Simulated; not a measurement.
# O7Zn2V2, PBE: a self-consistent calculation at fixed positions

Program: an electronic-structure code (development build), plane waves with its own PAW datasets. The cell is strained, with displaced atoms. It was generated, and needn't be a real material.

## Input

Lengths are in Å, energies in eV and positions fractional. Keys for the starting density, mixing and convergence are left out.

```yaml
crystal:
  lattice:
    - [3.47028373, 4.2472664, -0.00389425]
    - [3.45743644, -4.23671321, 0.00528044]
    - [1.57583927, 0.00759718, -4.79905377]
  atoms:
    - { symbol: O, position: [0.41631391, 0.41409571, 0.78742789] }
    - { symbol: O, position: [0.59879531, 0.59347021, 0.2051224] }
    - { symbol: O, position: [0.36402877, 0.058617, 0.2862193] }
    - { symbol: O, position: [0.94122042, 0.6265781, 0.70826689] }
    - { symbol: O, position: [0.62570862, 0.93143271, 0.71838467] }
    - { symbol: O, position: [0.06091977, 0.37438019, 0.29153225] }
    - { symbol: Zn, position: [0.31412981, 0.68967176, 0.49465477] }
    - { symbol: Zn, position: [0.68383116, 0.30512046, 0.49142533] }
    - { symbol: V, position: [0.21049243, 0.2184401, 0.09776509] }
    - { symbol: V, position: [0.77648792, 0.78356637, 0.89971759] }
    - { symbol: O, position: [0.99625821, 0.9963651, 0.00694965] }
kpoints:
  mp_grid: { grid: [4, 4, 4], shift: [0.5, 0.0, 0.5] }
magnetization:
  spin_polarized: false
scf:
  occupations: { method: fermi_dirac }
  lower_state_search: "off"
hamiltonian:
  pseudopotentials: { kind: paw }
  xc: pbe
basis:
  ecutwfc: 420
```

## Result

- Free energy: -16438.9629 eV per cell, -1494.4512 eV per atom (its zero depends on the PAW datasets)
- Energy extrapolated to zero smearing: -16438.9629 eV per cell
- Valence electrons: 92
- k-points at the start of the run: 32
- Spin: not polarised

Electrons near each atom are the smooth valence density's integral over a sphere (radii in Å: O 0.95, Zn 1.40, V 1.40). The spheres may overlap, only waves up to 11 Å⁻¹ are summed, and the values aren't ionic charges.

| Atom | Electrons |
|---|---|
| O 1 | 5.71 |
| O 2 | 5.78 |
| O 3 | 5.78 |
| O 4 | 5.75 |
| O 5 | 5.86 |
| O 6 | 5.79 |
| Zn 7 | 11.24 |
| Zn 8 | 11.20 |
| V 9 | 15.30 |
| V 10 | 15.59 |
| O 11 | 5.83 |

Long-wave Fourier components of the smooth valence density, as the integral over the cell of the density times exp(-iG·r), in electrons:

| h k l | d, Å | Re | Im |
|---|---|---|---|
| 1 0 0 | 5.206 | -4.74 | 0.37 |
| 0 1 0 | 5.195 | -4.38 | 0.56 |
| 0 0 1 | 4.799 | -0.04 | -0.86 |
| 1 -1 0 | 4.242 | 14.0 | 0.79 |
| 1 0 1 | 4.067 | -3.79 | -0.22 |
| 0 1 1 | 4.054 | -4.21 | 0.15 |
| 1 1 0 | 3.291 | -7.10 | -0.68 |
| 1 1 1 | 3.223 | -39.9 | -1.60 |
| 1 -1 1 | 3.182 | 34.2 | 1.04 |
| 1 -1 -1 | 3.175 | 35.0 | 0.14 |
| 0 1 -1 | 3.161 | 26.2 | 0.35 |
| 1 0 -1 | 3.160 | 25.9 | 1.33 |
| 2 0 0 | 2.603 | -11.4 | -1.47 |
| 2 -1 0 | 2.600 | 10.8 | 0.67 |

This state isn't known to be the ground state.
